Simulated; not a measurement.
# V2Zr2Si2, a composed functional: a self-consistent calculation at fixed positions

Program: an electronic-structure code (development build), plane waves with its own PAW datasets. The cell is strained, with displaced atoms. It was generated, and needn't be a real material.

## Input

Lengths are in Å, energies in eV and positions fractional. Keys for the starting density, mixing and convergence are left out.

```yaml
crystal:
  lattice:
    - [3.744777, -0.005122, 0.003037]
    - [-0.005122, 3.742308, 0.002328]
    - [0.005928, 0.004543, 7.323383]
  atoms:
    - { symbol: V, position: [0.956778, 0.044518, 0.997241] }
    - { symbol: V, position: [0.477868, 0.471069, 0.965991] }
    - { symbol: Zr, position: [0.476698, 0.960693, 0.608368] }
    - { symbol: Zr, position: [0.069044, 0.484927, 0.398386] }
    - { symbol: Si, position: [0.51974, 0.015588, 0.241441] }
    - { symbol: Si, position: [0.952694, 0.580191, 0.734683] }
kpoints:
  mp_grid: { grid: [5, 5, 3], shift: [0.5, 0.5, 0.0] }
magnetization:
  spin_polarized: false
scf:
  occupations: { method: fermi_dirac }
  lower_state_search: "off"
hamiltonian:
  pseudopotentials: { kind: paw }
  xc:
    exchange: { pbe: { weight: 1.0, kappa: 0.484, mu: 0.1519 } }
    correlation: pbe
basis:
  ecutwfc: 420
```

## Result

- Free energy: -15295.2557 eV per cell, -2549.2093 eV per atom (its zero depends on the PAW datasets)
- Energy extrapolated to zero smearing: -15295.1811 eV per cell
- Valence electrons: 58
- k-points at the start of the run: 38
- Spin: not polarised

Electrons near each atom are the smooth valence density's integral over a sphere (radii in Å: V 1.40, Zr 1.40, Si 1.40). The spheres may overlap, only waves up to 11 Å⁻¹ are summed, and the values aren't ionic charges.

| Atom | Electrons |
|---|---|
| V 1 | 12.30 |
| V 2 | 12.28 |
| Zr 3 | 10.29 |
| Zr 4 | 10.18 |
| Si 5 | 3.54 |
| Si 6 | 3.82 |

Long-wave Fourier components of the smooth valence density, as its integral over the cell times exp(-iG·r), in electrons:

| h k l | d, Å | Re | Im |
|---|---|---|---|
| 0 0 1 | 7.323 | 6.87 | 3.10 |
| 1 0 0 | 3.745 | -0.95 | -2.17 |
| 0 1 0 | 3.742 | -0.18 | -2.59 |
| 0 0 2 | 3.662 | 18.4 | 3.56 |
| 1 0 1 | 3.336 | -1.07 | -2.48 |
| 0 1 1 | 3.334 | -1.43 | -1.37 |
| 1 0 -1 | 3.332 | 1.13 | 10.9 |
| 0 1 -1 | 3.331 | 2.42 | -8.60 |
| 1 -1 0 | 2.651 | 3.32 | 6.12 |
| 1 1 0 | 2.643 | 3.87 | 2.37 |
| 1 0 2 | 2.620 | 2.52 | 6.19 |
| 0 1 2 | 2.619 | 2.33 | -15.6 |
| 1 0 -2 | 2.616 | -0.95 | -6.09 |
| 0 1 -2 | 2.616 | -2.40 | 8.58 |

This state isn't known to be the ground state.
